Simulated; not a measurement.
# Ho2O2Br2, PBE0: a self-consistent calculation at fixed positions

Program: an electronic-structure code (development build), plane waves with its own PAW datasets. The cell is a known structure type with other elements put in, at an estimated volume. It was generated, and needn't be a real material.

## Input

Lengths are in Å, energies in eV and positions fractional. Keys for the starting density, mixing and convergence are left out.

```yaml
crystal:
  lattice:
    - [3.779382, 0.0, 0.0]
    - [0.0, 3.779382, 0.0]
    - [0.0, 0.0, 7.71961]
  atoms:
    - { symbol: Ho, position: [0.0, 0.5, 0.145], spin: 4.0 }
    - { symbol: Ho, position: [0.5, 0.0, 0.855], spin: -4.0 }
    - { symbol: O, position: [0.0, 0.0, 0.0] }
    - { symbol: O, position: [0.5, 0.5, 0.0] }
    - { symbol: Br, position: [0.0, 0.5, 0.66] }
    - { symbol: Br, position: [0.5, 0.0, 0.34] }
kpoints:
  mp_grid: { grid: [5, 5, 3], shift: [0, 0, 0] }
magnetization:
  spin_polarized: true
scf:
  occupations: { method: fermi_dirac }
hamiltonian:
  pseudopotentials: { kind: paw }
  xc: pbe0
basis:
  ecutwfc: 420
```

## Result

- Free energy: -29353.4709 eV per cell, -4892.2451 eV per atom (its zero depends on the PAW datasets)
- Energy extrapolated to zero smearing: -29353.4709 eV per cell
- Valence electrons: 68
- k-points at the start of the run: 12
- Spin: collinear
- Total spin moment of the cell: about 0.0 μB

Electrons near each atom are the smooth valence density's integral over a sphere (radii in Å: Ho 1.40, O 0.95, Br 1.40). The spheres may overlap, only waves up to 11 Å⁻¹ are summed, and the values aren't ionic charges. The spin moments are the program's own, from other spheres that don't overlap.

| Atom | Electrons | Spin moment, μB |
|---|---|---|
| Ho 1 | 18.95 | 3.94 |
| Ho 2 | 18.95 | -3.94 |
| O 3 | 5.86 | 0.00 |
| O 4 | 5.86 | 0.00 |
| Br 5 | 6.18 | 0.00 |
| Br 6 | 6.18 | 0.00 |

Long-wave Fourier components of the smooth valence density, as its integral over the cell times exp(-iG·r), in electrons:

| h k l | d, Å | Re | Im |
|---|---|---|---|
| 0 0 1 | 7.720 | 28.6 | 0.00 |
| 0 0 2 | 3.860 | -0.77 | 0.00 |
| 0 1 1 | 3.394 | 0.00 | 16.8 |
| 0 1 -1 | 3.394 | 0.00 | -16.8 |
| 1 0 1 | 3.394 | 0.00 | -16.8 |
| 1 0 -1 | 3.394 | 0.00 | 16.8 |
| 0 1 2 | 2.700 | 0.00 | 28.3 |
| 0 1 -2 | 2.700 | 0.00 | -28.3 |
| 1 0 2 | 2.700 | 0.00 | -28.3 |
| 1 0 -2 | 2.700 | 0.00 | 28.3 |
| 1 1 0 | 2.672 | -20.6 | 0.00 |
| 1 -1 0 | 2.672 | -20.6 | 0.00 |
| 0 0 3 | 2.573 | -9.91 | 0.00 |
| 1 1 1 | 2.525 | -4.29 | 0.00 |

This state isn't known to be the ground state. A hybrid can settle in a wrong state on a partly filled d or f shell, so these values are doubtful.
